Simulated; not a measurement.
# Cl2B2N2H10, r2SCAN: a self-consistent calculation at fixed positions

Program: an electronic-structure code (development build), plane waves with its own PAW datasets. The cell is strained, with displaced atoms. It was generated, and needn't be a real material.

## Input

Lengths are in Å, energies in eV and positions fractional. Keys for the starting density, mixing and convergence are left out.

```yaml
crystal:
  lattice:
    - [3.379585, 3.063356, 0.094142]
    - [3.440991, -3.132846, 0.062488]
    - [-0.193749, -0.044312, -8.309262]
  atoms:
    - { symbol: Cl, position: [0.651036, 0.364729, 0.155902] }
    - { symbol: Cl, position: [0.337207, 0.641415, 0.667911] }
    - { symbol: B, position: [0.837704, 0.153989, 0.980718] }
    - { symbol: B, position: [0.1504, 0.870222, 0.485448] }
    - { symbol: "N", position: [0.102174, 0.890809, 0.038897] }
    - { symbol: "N", position: [0.907387, 0.096698, 0.542312] }
    - { symbol: H, position: [0.972046, 0.311127, 0.900039] }
    - { symbol: H, position: [0.02136, 0.698307, 0.408258] }
    - { symbol: H, position: [0.67195, 0.016424, 0.911057] }
    - { symbol: H, position: [0.334289, 0.950568, 0.409494] }
    - { symbol: H, position: [0.1966, 0.785024, 0.958606] }
    - { symbol: H, position: [0.781626, 0.221072, 0.457433] }
    - { symbol: H, position: [0.035246, 0.724986, 0.115153] }
    - { symbol: H, position: [0.004124, 0.256696, 0.623866] }
    - { symbol: H, position: [0.25064, 0.985673, 0.113341] }
    - { symbol: H, position: [0.739254, 0.005111, 0.619085] }
kpoints:
  mp_grid: { grid: [4, 4, 2], shift: [0.0, 0.5, 0.0] }
magnetization:
  spin_polarized: false
scf:
  occupations: { method: fermi_dirac }
  lower_state_search: "off"
hamiltonian:
  pseudopotentials: { kind: paw }
  xc: r2scan
basis:
  ecutwfc: 500
```

## Result

- Free energy: -3416.2825 eV per cell, -213.5177 eV per atom (its zero depends on the PAW datasets)
- Energy extrapolated to zero smearing: -3416.2825 eV per cell
- Valence electrons: 40
- k-points at the start of the run: 16
- Spin: not polarised

Electrons near each atom are the smooth valence density's integral over a sphere (radii in Å: Cl 1.28, B 1.15, N 1.02, H 0.66). The spheres may overlap, only waves up to 11 Å⁻¹ are summed, and the values aren't ionic charges.

| Atom | Electrons |
|---|---|
| Cl 1 | 6.29 |
| Cl 2 | 6.26 |
| B 3 | 3.39 |
| B 4 | 3.65 |
| N 5 | 5.59 |
| N 6 | 5.44 |
| H 7 | 0.79 |
| H 8 | 0.82 |
| H 9 | 0.84 |
| H 10 | 0.83 |
| H 11 | 1.17 |
| H 12 | 0.89 |
| H 13 | 0.83 |
| H 14 | 0.80 |
| H 15 | 0.94 |
| H 16 | 0.75 |

Long-wave Fourier components of the smooth valence density, as its integral over the cell times exp(-iG·r), in electrons:

| h k l | d, Å | Re | Im |
|---|---|---|---|
| 0 0 1 | 8.302 | 0.48 | 0.53 |
| 0 1 0 | 4.631 | 5.28 | 0.50 |
| 1 0 0 | 4.538 | 6.08 | -0.47 |
| 0 0 2 | 4.151 | 9.33 | -10.7 |
| 0 1 -1 | 4.085 | 2.35 | -1.52 |
| 1 0 -1 | 4.049 | -4.11 | 1.64 |
| 0 1 1 | 4.005 | -3.51 | -1.16 |
| 1 0 1 | 3.918 | 3.10 | 2.17 |
| 1 1 0 | 3.407 | 19.2 | 0.15 |
| 1 1 -1 | 3.205 | 0.93 | -0.02 |
| 0 1 -2 | 3.127 | 9.58 | -2.03 |
| 1 0 -2 | 3.124 | 9.07 | -0.84 |
| 1 1 1 | 3.102 | -0.30 | 0.18 |
| 1 -1 0 | 3.098 | -3.84 | -0.40 |

This state isn't known to be the ground state.
